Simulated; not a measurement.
# Ge4Ni2Tb2, PBE: a self-consistent calculation at fixed positions

Program: an electronic-structure code (development build), plane waves with its own PAW datasets. The cell is strained, with displaced atoms. It was generated, and needn't be a real material.

## Input

Lengths are in Å, energies in eV and positions fractional. Keys for the starting density, mixing and convergence are left out.

```yaml
crystal:
  lattice:
    - [4.084899, 0.034614, -0.043478]
    - [1.973529, -8.087357, -0.111503]
    - [0.042665, -0.044239, -3.954975]
  atoms:
    - { symbol: Ge, position: [0.447388, 0.095688, 0.757242] }
    - { symbol: Ge, position: [0.551244, 0.905376, 0.253744] }
    - { symbol: Ge, position: [0.764995, 0.497276, 0.750649] }
    - { symbol: Ge, position: [0.245565, 0.493957, 0.244847] }
    - { symbol: Ni, position: [0.316379, 0.35843, 0.751109], spin: 2.0 }
    - { symbol: Ni, position: [0.666828, 0.641561, 0.252393], spin: -2.0 }
    - { symbol: Tb, position: [0.105838, 0.783871, 0.749059], spin: 6.0 }
    - { symbol: Tb, position: [0.898162, 0.202681, 0.232161], spin: -6.0 }
kpoints:
  mp_grid: { grid: [5, 3, 5], shift: [0.5, 0.5, 0.0] }
magnetization:
  spin_polarized: true
scf:
  occupations: { method: fermi_dirac }
hamiltonian:
  pseudopotentials: { kind: paw }
  xc: pbe
basis:
  ecutwfc: 420
```

## Result

- Free energy: -48751.6713 eV per cell, -6093.9589 eV per atom (its zero depends on the PAW datasets)
- Energy extrapolated to zero smearing: -48751.4606 eV per cell
- Valence electrons: 130
- k-points at the start of the run: 38
- Spin: collinear
- Total spin moment of the cell: about 0.0 μB

Electrons near each atom are the smooth valence density's integral over a sphere (radii in Å: Ge 1.40, Ni 1.38, Tb 1.40). The spheres may overlap, only waves up to 11 Å⁻¹ are summed, and the values aren't ionic charges. The spin moments are the program's own, from other spheres that don't overlap.

| Atom | Electrons | Spin moment, μB |
|---|---|---|
| Ge 1 | 13.39 | 0.00 |
| Ge 2 | 13.37 | 0.00 |
| Ge 3 | 13.38 | 0.00 |
| Ge 4 | 13.39 | 0.00 |
| Ni 5 | 18.39 | 0.00 |
| Ni 6 | 18.31 | 0.00 |
| Tb 7 | 16.83 | 5.86 |
| Tb 8 | 16.86 | -5.86 |

Long-wave Fourier components of the smooth valence density, as its integral over the cell times exp(-iG·r), in electrons:

| h k l | d, Å | Re | Im |
|---|---|---|---|
| 0 1 0 | 8.102 | -17.5 | -0.42 |
| 0 2 0 | 4.051 | -0.27 | -0.91 |
| 1 0 0 | 3.976 | -11.4 | -1.15 |
| 0 0 1 | 3.954 | 2.01 | 0.08 |
| 1 1 0 | 3.944 | -13.5 | -0.02 |
| 0 1 1 | 3.585 | 9.82 | -3.28 |
| 0 1 -1 | 3.522 | -9.28 | -1.05 |
| 1 -1 0 | 3.285 | 5.03 | 1.97 |
| 1 2 0 | 3.231 | 6.30 | 0.82 |
| 0 2 1 | 2.862 | -19.4 | -2.08 |
| 1 1 1 | 2.830 | -23.2 | -1.79 |
| 1 0 1 | 2.826 | 25.0 | 1.84 |
| 0 2 -1 | 2.798 | 18.0 | 0.04 |
| 1 0 -1 | 2.782 | -23.1 | -1.75 |

This state isn't known to be the ground state. An open f shell has many self-consistent states, and a run often ends in a higher one.
